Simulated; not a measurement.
# Sb2Cl10, LDA: a self-consistent calculation at fixed positions

Program: an electronic-structure code (development build), plane waves with its own PAW datasets. The cell is a known structure type with other elements put in, at an estimated volume. It was generated, and needn't be a real material.

## Input

Lengths are in Å, energies in eV and positions fractional. Keys for the starting density, mixing and convergence are left out.

```yaml
crystal:
  lattice:
    - [7.274453, 0.0, 0.0]
    - [0.0, 7.831071, 0.0]
    - [0.0, 0.0, 6.41975]
  atoms:
    - { symbol: Sb, position: [0.75, 0.25, 0.17415] }
    - { symbol: Sb, position: [0.25, 0.75, 0.82585] }
    - { symbol: Cl, position: [0.75, 0.95977, 0.17354] }
    - { symbol: Cl, position: [0.75, 0.54023, 0.17354] }
    - { symbol: Cl, position: [0.25, 0.04023, 0.82646] }
    - { symbol: Cl, position: [0.25, 0.45977, 0.82646] }
    - { symbol: Cl, position: [0.49257, 0.25, 0.3487] }
    - { symbol: Cl, position: [0.00743, 0.25, 0.3487] }
    - { symbol: Cl, position: [0.99257, 0.75, 0.6513] }
    - { symbol: Cl, position: [0.50743, 0.75, 0.6513] }
    - { symbol: Cl, position: [0.75, 0.25, 0.83623] }
    - { symbol: Cl, position: [0.25, 0.75, 0.16377] }
kpoints:
  mp_grid: { grid: [3, 3, 3], shift: [0.5, 0.0, 0.5] }
magnetization:
  spin_polarized: false
scf:
  occupations: { method: fermi_dirac, width: 0.0148 }
  lower_state_search: "off"
hamiltonian:
  pseudopotentials: { kind: paw }
  xc: lda
basis:
  ecutwfc: 420
```

## Result

- Free energy: -23117.7139 eV per cell, -1926.4762 eV per atom (its zero depends on the PAW datasets)
- Energy extrapolated to zero smearing: -23117.7139 eV per cell
- Valence electrons: 100
- k-points at the start of the run: 8
- Spin: not polarised

Electrons near each atom are the smooth valence density's integral over a sphere (radii in Å: Sb 1.40, Cl 1.28). The spheres may overlap, only waves up to 11 Å⁻¹ are summed, and the values aren't ionic charges.

| Atom | Electrons |
|---|---|
| Sb 1 | 13.81 |
| Sb 2 | 13.81 |
| Cl 3 | 6.25 |
| Cl 4 | 6.25 |
| Cl 5 | 6.25 |
| Cl 6 | 6.25 |
| Cl 7 | 6.27 |
| Cl 8 | 6.27 |
| Cl 9 | 6.27 |
| Cl 10 | 6.27 |
| Cl 11 | 6.28 |
| Cl 12 | 6.28 |

Long-wave Fourier components of the smooth valence density, as the integral over the cell of the density times exp(-iG·r), in electrons:

| h k l | d, Å | Re | Im |
|---|---|---|---|
| 0 0 1 | 6.420 | 15.2 | 0.00 |
| 1 1 0 | 5.330 | 28.6 | 0.00 |
| 1 -1 0 | 5.330 | -28.6 | 0.00 |
| 0 1 1 | 4.965 | -24.4 | 0.00 |
| 0 1 -1 | 4.965 | 24.4 | 0.00 |
| 1 0 1 | 4.813 | 29.6 | 0.00 |
| 1 0 -1 | 4.813 | -29.6 | 0.00 |
| 1 1 1 | 4.101 | 13.0 | 0.00 |
| 1 1 -1 | 4.101 | 13.0 | 0.00 |
| 1 -1 1 | 4.101 | -13.0 | 0.00 |
| 1 -1 -1 | 4.101 | -13.0 | 0.00 |
| 0 2 0 | 3.916 | -31.6 | 0.00 |
| 2 0 0 | 3.637 | -28.5 | 0.00 |
| 0 2 1 | 3.343 | 2.80 | 0.00 |

This state isn't known to be the ground state.
